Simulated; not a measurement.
# NiCuGa3, PBE: a self-consistent calculation at fixed positions

Program: an electronic-structure code (development build), plane waves with its own PAW datasets. The cell is a known structure type with other elements put in, then strained and with its atoms displaced. It was generated, and needn't be a real material.

## Input

Lengths are in Å, energies in eV and positions fractional. Keys for the starting density, mixing and convergence are left out.

```yaml
crystal:
  lattice:
    - [0.034693, 3.838194, -0.030468]
    - [4.023929, 0.034693, -0.046159]
    - [2.085602, 1.973601, -4.642698]
  atoms:
    - { symbol: Ni, position: [0.116219, 0.148086, 0.735108] }
    - { symbol: Cu, position: [0.538678, 0.526256, 0.952839] }
    - { symbol: Ga, position: [0.892853, 0.405087, 0.223314] }
    - { symbol: Ga, position: [0.390671, 0.838474, 0.24349] }
    - { symbol: Ga, position: [0.776828, 0.725618, 0.499502] }
kpoints:
  mp_grid: { grid: [5, 5, 4], shift: [0.0, 0.5, 0.5] }
magnetization:
  spin_polarized: false
scf:
  occupations: { method: fermi_dirac }
  lower_state_search: "off"
hamiltonian:
  pseudopotentials: { kind: paw }
  xc: pbe
basis:
  ecutwfc: 420
```

## Result

- Free energy: -23810.5652 eV per cell, -4762.1130 eV per atom (its zero depends on the PAW datasets)
- Energy extrapolated to zero smearing: -23810.5232 eV per cell
- Valence electrons: 76
- k-points at the start of the run: 50
- Spin: not polarised

Electrons near each atom are the smooth valence density's integral over a sphere (radii in Å: Ni 1.38, Cu 1.40, Ga 1.40). The spheres may overlap, only waves up to 11 Å⁻¹ are summed, and the values aren't ionic charges.

| Atom | Electrons |
|---|---|
| Ni 1 | 17.20 |
| Cu 2 | 19.13 |
| Ga 3 | 12.50 |
| Ga 4 | 12.55 |
| Ga 5 | 12.88 |

Long-wave Fourier components of the smooth valence density, as its integral over the cell times exp(-iG·r), in electrons:

| h k l | d, Å | Re | Im |
|---|---|---|---|
| 0 0 1 | 4.603 | 5.94 | -0.97 |
| 0 1 1 | 3.718 | -1.26 | 0.22 |
| 0 1 0 | 3.655 | -11.2 | 3.53 |
| 1 0 1 | 3.562 | -7.73 | 1.97 |
| 1 0 0 | 3.522 | -2.45 | 3.64 |
| 1 1 1 | 2.801 | 18.6 | -1.97 |
| 1 -1 0 | 2.753 | 18.1 | 0.92 |
| 0 1 2 | 2.468 | -21.1 | 10.1 |
| 1 1 2 | 2.423 | 1.66 | 30.1 |
| 1 0 2 | 2.415 | -19.7 | 8.44 |
| 0 1 -1 | 2.413 | -24.0 | -11.1 |
| 1 0 -1 | 2.378 | -20.2 | -8.66 |
| 1 -1 -1 | 2.368 | 2.27 | -29.0 |
| 1 1 0 | 2.364 | 1.54 | -32.0 |

This state isn't known to be the ground state.
